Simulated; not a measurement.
# Rh4Eu2, a composed functional: a self-consistent calculation at fixed positions

Program: an electronic-structure code (development build), plane waves with its own PAW datasets. The cell is strained, with displaced atoms. It was generated, and needn't be a real material.

## Input

Lengths are in Å, energies in eV and positions fractional. Keys for the starting density, mixing and convergence are left out.

```yaml
crystal:
  lattice:
    - [-0.007619, 3.828351, 3.817853]
    - [3.825644, -0.010105, 3.820339]
    - [3.820728, 3.825921, -0.005189]
  atoms:
    - { symbol: Rh, position: [0.623786, 0.636131, 0.620858] }
    - { symbol: Rh, position: [0.125507, 0.622067, 0.625581] }
    - { symbol: Rh, position: [0.632711, 0.630463, 0.119307] }
    - { symbol: Rh, position: [0.639301, 0.119161, 0.619002] }
    - { symbol: Eu, position: [0.006284, 0.997202, 0.009209] }
    - { symbol: Eu, position: [0.261613, 0.239347, 0.250264] }
kpoints:
  mp_grid: { grid: [4, 4, 4], shift: [0.5, 0.0, 0.5] }
magnetization:
  spin_polarized: false
scf:
  occupations: { method: fermi_dirac }
  lower_state_search: standard
hamiltonian:
  pseudopotentials: { kind: paw }
  xc: { exchange: r2scan, correlation: pbesol }
basis:
  ecutwfc: 500
```

## Result

- Free energy: -43264.9031 eV per cell, -7210.8172 eV per atom (its zero depends on the PAW datasets)
- Energy extrapolated to zero smearing: -43264.8061 eV per cell
- Valence electrons: 102
- k-points at the start of the run: 32
- Spin: not polarised

Electrons near each atom are the smooth valence density's integral over a sphere (radii in Å: Rh 1.40, Eu 1.40). The spheres may overlap, only waves up to 11 Å⁻¹ are summed, and the values aren't ionic charges.

| Atom | Electrons |
|---|---|
| Rh 1 | 16.34 |
| Rh 2 | 16.34 |
| Rh 3 | 16.34 |
| Rh 4 | 16.35 |
| Eu 5 | 14.77 |
| Eu 6 | 14.76 |

Long-wave Fourier components of the smooth valence density, as its integral over the cell times exp(-iG·r), in electrons:

| h k l | d, Å | Re | Im |
|---|---|---|---|
| 0 1 0 | 4.426 | -4.68 | 8.16 |
| 1 0 0 | 4.422 | -6.39 | 7.45 |
| 0 0 1 | 4.418 | -7.02 | 5.76 |
| 1 1 1 | 4.410 | -6.81 | -7.59 |
| 1 0 1 | 3.832 | 0.00 | -0.24 |
| 0 1 1 | 3.827 | -1.32 | -1.25 |
| 1 1 0 | 3.822 | -1.36 | -0.13 |
| 1 -1 0 | 2.712 | 17.1 | 0.38 |
| 0 1 -1 | 2.709 | 17.1 | 1.24 |
| 1 0 -1 | 2.705 | 17.1 | -1.06 |
| 1 1 2 | 2.704 | 17.1 | -0.76 |
| 2 1 1 | 2.703 | 16.9 | -3.49 |
| 1 2 1 | 2.703 | 17.1 | 0.31 |
| 1 -1 1 | 2.313 | 16.7 | -20.7 |

This state isn't known to be the ground state.
